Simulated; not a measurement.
# Ba3Sb2Cl2O5, PBE: a self-consistent calculation at fixed positions

Program: an electronic-structure code (development build), plane waves with its own PAW datasets. The cell is a slab in vacuum. It was generated, and needn't be a real material.

## Input

Lengths are in Å, energies in eV and positions fractional. Keys for the starting density, mixing and convergence are left out.

```yaml
crystal:
  lattice:
    - [4.222683, 0.0, 0.0]
    - [2.052258, 12.248452, 0.0]
    - [0.0, 0.0, 14.247632]
  atoms:
    - { symbol: Ba, position: [0.456011, 0.053088, 0.222046] }
    - { symbol: Ba, position: [0.296556, 0.365466, 0.177018] }
    - { symbol: Ba, position: [0.597341, 0.744022, 0.269527] }
    - { symbol: Sb, position: [0.064511, 0.86014, 0.101693] }
    - { symbol: Sb, position: [0.913123, 0.177725, 0.056776] }
    - { symbol: Cl, position: [0.166417, 0.623569, 0.138421] }
    - { symbol: Cl, position: [0.78503, 0.41591, 0.020066] }
    - { symbol: O, position: [0.047524, 0.875276, 0.248357] }
    - { symbol: O, position: [0.568495, 0.837872, 0.105427] }
    - { symbol: O, position: [0.861877, 0.236933, 0.192206] }
    - { symbol: O, position: [0.391236, 0.203794, 0.051312] }
    - { symbol: O, position: [0.982878, 0.018288, 0.078647] }
kpoints:
  mp_grid: { grid: [4, 2, 1], shift: [0.5, 0.0, 0.0] }
magnetization:
  spin_polarized: false
scf:
  occupations: { method: fermi_dirac }
  lower_state_search: "off"
hamiltonian:
  pseudopotentials: { kind: paw }
  xc: pbe
basis:
  ecutwfc: 420
```

## Result

- Free energy: -35821.8113 eV per cell, -2985.1509 eV per atom (its zero depends on the PAW datasets)
- Energy extrapolated to zero smearing: -35821.7515 eV per cell
- Valence electrons: 104
- k-points at the start of the run: 4
- Spin: not polarised

Electrons near each atom are the smooth valence density's integral over a sphere (radii in Å: Ba 1.40, Sb 1.40, Cl 1.28, O 0.95). The spheres may overlap, only waves up to 11 Å⁻¹ are summed, and the values aren't ionic charges.

| Atom | Electrons |
|---|---|
| Ba 1 | 7.32 |
| Ba 2 | 7.39 |
| Ba 3 | 7.39 |
| Sb 4 | 13.34 |
| Sb 5 | 13.32 |
| Cl 6 | 6.19 |
| Cl 7 | 6.18 |
| O 8 | 5.61 |
| O 9 | 5.65 |
| O 10 | 5.63 |
| O 11 | 5.63 |
| O 12 | 5.76 |

Long-wave Fourier components of the smooth valence density, as its integral over the cell times exp(-iG·r), in electrons:

| h k l | d, Å | Re | Im |
|---|---|---|---|
| 0 0 1 | 14.248 | 59.4 | -66.4 |
| 0 1 0 | 12.248 | 22.3 | -4.29 |
| 0 1 1 | 9.288 | 17.2 | -27.5 |
| 0 1 -1 | 9.288 | 7.56 | 3.68 |
| 0 0 2 | 7.124 | -1.80 | -54.4 |
| 0 1 2 | 6.158 | -4.88 | -27.9 |
| 0 1 -2 | 6.158 | 4.02 | -0.94 |
| 0 2 0 | 6.124 | -17.1 | 9.55 |
| 0 2 1 | 5.627 | -0.43 | 15.6 |
| 0 2 -1 | 5.627 | -16.2 | -7.79 |
| 0 0 3 | 4.749 | -8.69 | -20.2 |
| 0 2 2 | 4.644 | 6.92 | 3.12 |
| 0 2 -2 | 4.644 | -4.46 | -12.3 |
| 0 1 3 | 4.428 | -5.06 | -14.9 |

This state isn't known to be the ground state.
